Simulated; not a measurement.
# Si2O4, a composed functional: a self-consistent calculation at fixed positions

Program: an electronic-structure code (development build), plane waves with its own PAW datasets. The cell matches entry 9005799 of the Crystallography Open Database, at 0.990 times its volume per atom.

## Input

Lengths are in Å, energies in eV and positions fractional. Keys for the starting density, mixing and convergence are left out.

```yaml
crystal:
  lattice:
    - [4.17589528, 0.0, 0.0]
    - [0.0, 4.17589528, 0.0]
    - [0.0, 0.0, 2.66054105]
  atoms:
    - { symbol: Si, position: [0.0, 0.0, 0.0] }
    - { symbol: Si, position: [0.5, 0.5, 0.5] }
    - { symbol: O, position: [0.3057, 0.3057, 0.0] }
    - { symbol: O, position: [0.1943, 0.8057, 0.5] }
    - { symbol: O, position: [0.6943, 0.6943, 0.0] }
    - { symbol: O, position: [0.8057, 0.1943, 0.5] }
kpoints:
  mp_grid: { grid: [4, 4, 7], shift: [0.0, 0.0, 0.0] }
magnetization:
  spin_polarized: false
scf:
  occupations: { method: fermi_dirac }
  lower_state_search: "off"
hamiltonian:
  pseudopotentials: { kind: paw }
  xc:
    exchange: { pbe: { weight: 1.0, kappa: 1.136, mu: 0.1632 } }
    correlation: pbe
basis:
  ecutwfc: 420
```

## Result

- Free energy: -3514.9878 eV per cell, -585.8313 eV per atom (its zero depends on the PAW datasets)
- Energy extrapolated to zero smearing: -3514.9878 eV per cell
- Valence electrons: 32
- k-points at the start of the run: 24
- Spin: not polarised

Electrons near each atom are the smooth valence density's integral over a sphere (radii in Å: Si 1.40, O 0.95). The spheres may overlap, only waves up to 11 Å⁻¹ are summed, and the values aren't ionic charges.

| Atom | Electrons |
|---|---|
| Si 1 | 6.59 |
| Si 2 | 6.59 |
| O 3 | 6.00 |
| O 4 | 6.00 |
| O 5 | 6.00 |
| O 6 | 6.00 |

Long-wave Fourier components of the smooth valence density, as its integral over the cell times exp(-iG·r), in electrons:

| h k l | d, Å | Re | Im |
|---|---|---|---|
| 1 1 0 | 2.953 | 3.77 | 0.00 |
| 1 -1 0 | 2.953 | 3.77 | 0.00 |
| 0 1 1 | 2.244 | -4.39 | 0.00 |
| 0 1 -1 | 2.244 | -4.39 | 0.00 |
| 1 0 1 | 2.244 | -4.39 | 0.00 |
| 1 0 -1 | 2.244 | -4.39 | 0.00 |
| 0 2 0 | 2.088 | -9.58 | 0.00 |
| 2 0 0 | 2.088 | -9.58 | 0.00 |
| 1 1 1 | 1.977 | -10.7 | 0.00 |
| 1 1 -1 | 1.977 | -10.7 | 0.00 |
| 1 -1 1 | 1.977 | 10.7 | 0.00 |
| 1 -1 -1 | 1.977 | 10.7 | 0.00 |
| 1 2 0 | 1.867 | 6.82 | 0.00 |
| 1 -2 0 | 1.867 | -6.82 | 0.00 |

This state isn't known to be the ground state.
